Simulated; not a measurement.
# Ni2Na4O4, PBE +U: a self-consistent calculation at fixed positions

Program: an electronic-structure code (development build), plane waves with its own PAW datasets. The cell is strained, with displaced atoms. It was generated, and needn't be a real material.

## Input

Lengths are in Å, energies in eV and positions fractional. Keys for the starting density, mixing and convergence are left out.

```yaml
crystal:
  lattice:
    - [2.974481, 0.024372, 0.074082]
    - [1.443423, -5.221827, 0.132798]
    - [-0.217517, 0.156384, -8.357862]
  atoms:
    - { symbol: Ni, position: [0.117251, 0.755849, 0.002153] }
    - { symbol: Ni, position: [0.871011, 0.247882, 0.50634] }
    - { symbol: Na, position: [0.387181, 0.210415, 0.144785] }
    - { symbol: Na, position: [0.61458, 0.796785, 0.648231] }
    - { symbol: Na, position: [0.148465, 0.703758, 0.331003] }
    - { symbol: Na, position: [0.851752, 0.29852, 0.832196] }
    - { symbol: O, position: [0.460471, 0.048326, 0.411921] }
    - { symbol: O, position: [0.528996, 0.958989, 0.9094] }
    - { symbol: O, position: [0.276408, 0.441856, 0.591714] }
    - { symbol: O, position: [0.731245, 0.559887, 0.097141] }
kpoints:
  mp_grid: { grid: [6, 4, 2], shift: [0.5, 0.0, 0.5] }
magnetization:
  spin_polarized: true
scf:
  occupations: { method: gaussian, width: 0.2196 }
hamiltonian:
  pseudopotentials: { kind: paw }
  xc: pbe
  hubbard:
    projectors: all-electron-ortho-atomic
    sites: [{ species: Ni, l: d, u_eff: 5.63 }]
    double_counting: amf
basis:
  ecutwfc: 420
```

## Result

- Free energy: -19900.2039 eV per cell, -1990.0204 eV per atom (its zero depends on the PAW datasets)
- Energy extrapolated to zero smearing: -19900.2039 eV per cell
- Valence electrons: 96
- k-points at the start of the run: 24
- Spin: collinear, with every site's spin moment under 0.01 μB

Electrons near each atom are the smooth valence density's integral over a sphere (radii in Å: Ni 1.38, Na 1.40, O 0.95). The spheres may overlap, only waves up to 11 Å⁻¹ are summed, and the values aren't ionic charges.

| Atom | Electrons |
|---|---|
| Ni 1 | 17.73 |
| Ni 2 | 18.01 |
| Na 3 | 8.44 |
| Na 4 | 8.43 |
| Na 5 | 8.38 |
| Na 6 | 8.37 |
| O 7 | 5.65 |
| O 8 | 5.64 |
| O 9 | 5.66 |
| O 10 | 5.64 |

Long-wave Fourier components of the smooth valence density, as its integral over the cell times exp(-iG·r), in electrons:

| h k l | d, Å | Re | Im |
|---|---|---|---|
| 0 0 1 | 8.345 | 0.04 | 0.44 |
| 0 1 0 | 5.231 | 0.76 | -0.26 |
| 0 1 -1 | 4.509 | -2.21 | 20.3 |
| 0 1 1 | 4.359 | 2.69 | 21.0 |
| 0 0 2 | 4.173 | 27.2 | -3.50 |
| 0 1 -2 | 3.324 | 3.08 | -10.3 |
| 0 1 2 | 3.204 | 1.83 | 8.91 |
| 1 0 0 | 2.872 | 6.84 | 0.50 |
| 1 1 0 | 2.845 | 4.86 | 0.66 |
| 0 0 3 | 2.782 | -0.37 | 0.84 |
| 1 0 -1 | 2.749 | 13.1 | -9.50 |
| 1 1 -1 | 2.743 | -11.3 | 9.78 |
| 1 0 1 | 2.683 | -11.6 | -9.45 |
| 1 1 1 | 2.645 | 10.0 | 9.82 |

This state isn't known to be the ground state.
